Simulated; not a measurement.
# ReCaSr2O6, PBE +U: a self-consistent calculation at fixed positions

Program: an electronic-structure code (development build), plane waves with its own PAW datasets. The cell is a known structure type with other elements put in, at an estimated volume. It was generated, and needn't be a real material.

## Input

Lengths are in Å, energies in eV and positions fractional. Keys for the starting density, mixing and convergence are left out.

```yaml
crystal:
  lattice:
    - [0.0, 4.17085737, 4.17085737]
    - [4.17085737, 0.0, 4.17085737]
    - [4.17085737, 4.17085737, 0.0]
  atoms:
    - { symbol: Re, position: [0.0, 0.0, 0.0], spin: 1.0 }
    - { symbol: Ca, position: [0.5, 0.5, 0.5] }
    - { symbol: Sr, position: [0.25, 0.25, 0.25] }
    - { symbol: Sr, position: [0.75, 0.75, 0.75] }
    - { symbol: O, position: [0.773325098, 0.226674902, 0.226674902] }
    - { symbol: O, position: [0.226674902, 0.773325098, 0.773325098] }
    - { symbol: O, position: [0.226674902, 0.773325098, 0.226674902] }
    - { symbol: O, position: [0.773325098, 0.226674902, 0.773325098] }
    - { symbol: O, position: [0.226674902, 0.226674902, 0.773325098] }
    - { symbol: O, position: [0.773325098, 0.773325098, 0.226674902] }
kpoints:
  mp_grid: { grid: [4, 4, 4], shift: [0.0, 0.0, 0.0] }
magnetization:
  spin_polarized: true
scf:
  occupations: { method: fermi_dirac }
hamiltonian:
  pseudopotentials: { kind: paw }
  xc: pbe
  hubbard:
    projectors: all-electron-ortho-atomic
    sites: [{ species: Re, l: d, u_eff: 3.67 }]
basis:
  ecutwfc: 420
```

## Result

- Free energy: -23183.4336 eV per cell, -2318.3434 eV per atom (its zero depends on the PAW datasets)
- Energy extrapolated to zero smearing: -23183.4196 eV per cell
- Valence electrons: 81
- k-points at the start of the run: 36 (the crystal's symmetry wasn't imposed)
- Spin: collinear
- Total spin moment of the cell: about 1.0 μB

Electrons near each atom are the smooth valence density's integral over a sphere (radii in Å: Re 1.40, Ca 1.40, Sr 1.40, O 0.95). The spheres may overlap, only waves up to 11 Å⁻¹ are summed, and the values aren't ionic charges. The spin moments are the program's own, from other spheres that don't overlap.

| Atom | Electrons | Spin moment, μB |
|---|---|---|
| Re 1 | 14.97 | 0.46 |
| Ca 2 | 8.81 | 0.01 |
| Sr 3 | 7.94 | 0.01 |
| Sr 4 | 7.94 | 0.01 |
| O 5 | 5.74 | 0.01 |
| O 6 | 5.74 | 0.01 |
| O 7 | 5.74 | 0.01 |
| O 8 | 5.74 | 0.01 |
| O 9 | 5.74 | 0.01 |
| O 10 | 5.74 | 0.01 |

Eigenvalues of the Hubbard occupation matrices (spin up; spin down):

- Re 1 5d: 0.44 0.44 0.47 0.47 0.91; 0.34 0.38 0.38 0.43 0.43

Long-wave Fourier components of the smooth valence density, as its integral over the cell times exp(-iG·r), in electrons:

| h k l | d, Å | Re | Im |
|---|---|---|---|
| 0 0 1 | 4.816 | 8.42 | 0.00 |
| 0 1 0 | 4.816 | 8.41 | 0.00 |
| 1 0 0 | 4.816 | 8.42 | 0.00 |
| 1 1 1 | 4.816 | 8.42 | 0.00 |
| 0 1 1 | 4.171 | 16.0 | 0.00 |
| 1 0 1 | 4.171 | 16.0 | 0.00 |
| 1 1 0 | 4.171 | 16.0 | 0.00 |
| 0 1 -1 | 2.949 | 14.2 | 0.00 |
| 1 0 -1 | 2.949 | 14.3 | 0.00 |
| 1 1 2 | 2.949 | 14.3 | 0.00 |
| 1 -1 0 | 2.949 | 14.2 | 0.00 |
| 1 2 1 | 2.949 | 14.2 | 0.00 |
| 2 1 1 | 2.949 | 14.3 | 0.00 |
| 0 1 2 | 2.515 | 0.64 | 0.00 |

This state isn't known to be the ground state.
